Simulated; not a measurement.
# YTl, PBE: a self-consistent calculation at fixed positions

Program: an electronic-structure code (development build), plane waves with its own PAW datasets. The cell matches entry 1527195 of the Crystallography Open Database, at 1.049 times its volume per atom.

## Input

Lengths are in Å, energies in eV and positions fractional. Keys for the starting density, mixing and convergence are left out.

```yaml
crystal:
  lattice:
    - [3.811173, 0.0, 0.0]
    - [0.0, 3.811173, 0.0]
    - [0.0, 0.0, 3.811173]
  atoms:
    - { symbol: "Y", position: [0.5, 0.5, 0.5] }
    - { symbol: Tl, position: [0.0, 0.0, 0.0] }
kpoints:
  mp_grid: { grid: [5, 5, 5], shift: [0.5, 0.5, 0.5] }
magnetization:
  spin_polarized: false
scf:
  occupations: { method: fermi_dirac }
  lower_state_search: "off"
hamiltonian:
  pseudopotentials: { kind: paw }
  xc: pbe
basis:
  ecutwfc: 420
```

## Result

- Free energy: -15293.6068 eV per cell, -7646.8034 eV per atom (its zero depends on the PAW datasets)
- Energy extrapolated to zero smearing: -15293.5804 eV per cell
- Valence electrons: 24
- k-points at the start of the run: 10
- Spin: not polarised

Electrons near each atom are the smooth valence density's integral over a sphere (radii in Å: Y 1.40, Tl 1.40). The spheres may overlap, only waves up to 11 Å⁻¹ are summed, and the values aren't ionic charges.

| Atom | Electrons |
|---|---|
| Y 1 | 8.81 |
| Tl 2 | 11.39 |

Long-wave Fourier components of the smooth valence density, as its integral over the cell times exp(-iG·r), in electrons:

| h k l | d, Å | Re | Im |
|---|---|---|---|
| 0 0 1 | 3.811 | 2.03 | 0.00 |
| 0 1 0 | 3.811 | 2.03 | 0.00 |
| 1 0 0 | 3.811 | 2.03 | 0.00 |
| 0 1 1 | 2.695 | 10.6 | 0.00 |
| 0 1 -1 | 2.695 | 10.6 | 0.00 |
| 1 0 1 | 2.695 | 10.6 | 0.00 |
| 1 0 -1 | 2.695 | 10.6 | 0.00 |
| 1 1 0 | 2.695 | 10.6 | 0.00 |
| 1 -1 0 | 2.695 | 10.6 | 0.00 |
| 1 1 1 | 2.200 | 1.00 | 0.00 |
| 1 1 -1 | 2.200 | 1.00 | 0.00 |
| 1 -1 1 | 2.200 | 1.00 | 0.00 |
| 1 -1 -1 | 2.200 | 1.00 | 0.00 |
| 0 0 2 | 1.906 | 6.05 | 0.00 |

This state isn't known to be the ground state.
